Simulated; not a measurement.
# Rh4As4Se4, r2SCAN: a self-consistent calculation at fixed positions

Program: an electronic-structure code (development build), plane waves with its own PAW datasets. The cell is a slab in vacuum. It was generated, and needn't be a real material.

## Input

Lengths are in Å, energies in eV and positions fractional. Keys for the starting density, mixing and convergence are left out.

```yaml
crystal:
  lattice:
    - [8.582149, 0.0, 0.0]
    - [-0.2707, 6.14442, 0.0]
    - [0.0, 0.0, 20.35998703]
  atoms:
    - { symbol: Rh, position: [0.428254, 0.00861, 0.57845915] }
    - { symbol: Rh, position: [0.933385, 0.021944, 0.57483628] }
    - { symbol: Rh, position: [0.687303, 0.517992, 0.47612772] }
    - { symbol: Rh, position: [0.203898, 0.507469, 0.47184166] }
    - { symbol: As, position: [0.045083, 0.631447, 0.58251447] }
    - { symbol: As, position: [0.952716, 0.384318, 0.41748553] }
    - { symbol: As, position: [0.193377, 0.88777, 0.42855586] }
    - { symbol: As, position: [0.573231, 0.10419, 0.47608274] }
    - { symbol: Se, position: [0.81828, 0.393055, 0.58133829] }
    - { symbol: Se, position: [0.436196, 0.626728, 0.52915893] }
    - { symbol: Se, position: [0.19209, 0.134028, 0.52149162] }
    - { symbol: Se, position: [0.812845, 0.878625, 0.47116977] }
kpoints:
  mp_grid: { grid: [2, 3, 1], shift: [0.5, 0.0, 0.0] }
magnetization:
  spin_polarized: false
scf:
  occupations: { method: fermi_dirac }
  lower_state_search: "off"
hamiltonian:
  pseudopotentials: { kind: paw }
  xc: r2scan
efield:
  axis: 3
  dipole_correction: true
basis:
  ecutwfc: 500
```

## Result

- Free energy: -67027.6984 eV per cell, -5585.6415 eV per atom (its zero depends on the PAW datasets)
- Energy extrapolated to zero smearing: -67027.5681 eV per cell
- Valence electrons: 192
- k-points at the start of the run: 3
- Spin: not polarised

Electrons near each atom are the smooth valence density's integral over a sphere (radii in Å: Rh 1.40, As 1.40, Se 1.40). The spheres may overlap, only waves up to 11 Å⁻¹ are summed, and the values aren't ionic charges.

| Atom | Electrons |
|---|---|
| Rh 1 | 16.07 |
| Rh 2 | 16.12 |
| Rh 3 | 16.16 |
| Rh 4 | 16.27 |
| As 5 | 13.85 |
| As 6 | 13.70 |
| As 7 | 13.81 |
| As 8 | 13.84 |
| Se 9 | 15.03 |
| Se 10 | 15.05 |
| Se 11 | 15.12 |
| Se 12 | 15.01 |

Long-wave Fourier components of the smooth valence density, as the integral over the cell of the density times exp(-iG·r), in electrons:

| h k l | d, Å | Re | Im |
|---|---|---|---|
| 0 0 1 | 20.360 | -177 | 11.3 |
| 0 0 2 | 10.180 | 138 | -18.0 |
| 1 0 0 | 8.574 | 21.6 | -0.10 |
| 1 0 1 | 7.902 | -19.1 | 0.38 |
| 1 0 -1 | 7.902 | -14.7 | 0.51 |
| 0 0 3 | 6.787 | -85.8 | 17.3 |
| 1 0 2 | 6.558 | 7.27 | -1.05 |
| 1 0 -2 | 6.558 | 1.81 | -1.55 |
| 0 1 0 | 6.144 | 0.15 | 1.56 |
| 0 1 1 | 5.882 | 0.67 | 3.15 |
| 0 1 -1 | 5.882 | -0.53 | -6.88 |
| 1 0 3 | 5.321 | 10.5 | 1.57 |
| 1 0 -3 | 5.321 | 11.9 | 2.85 |
| 0 1 2 | 5.261 | -2.26 | -6.24 |

This state isn't known to be the ground state.
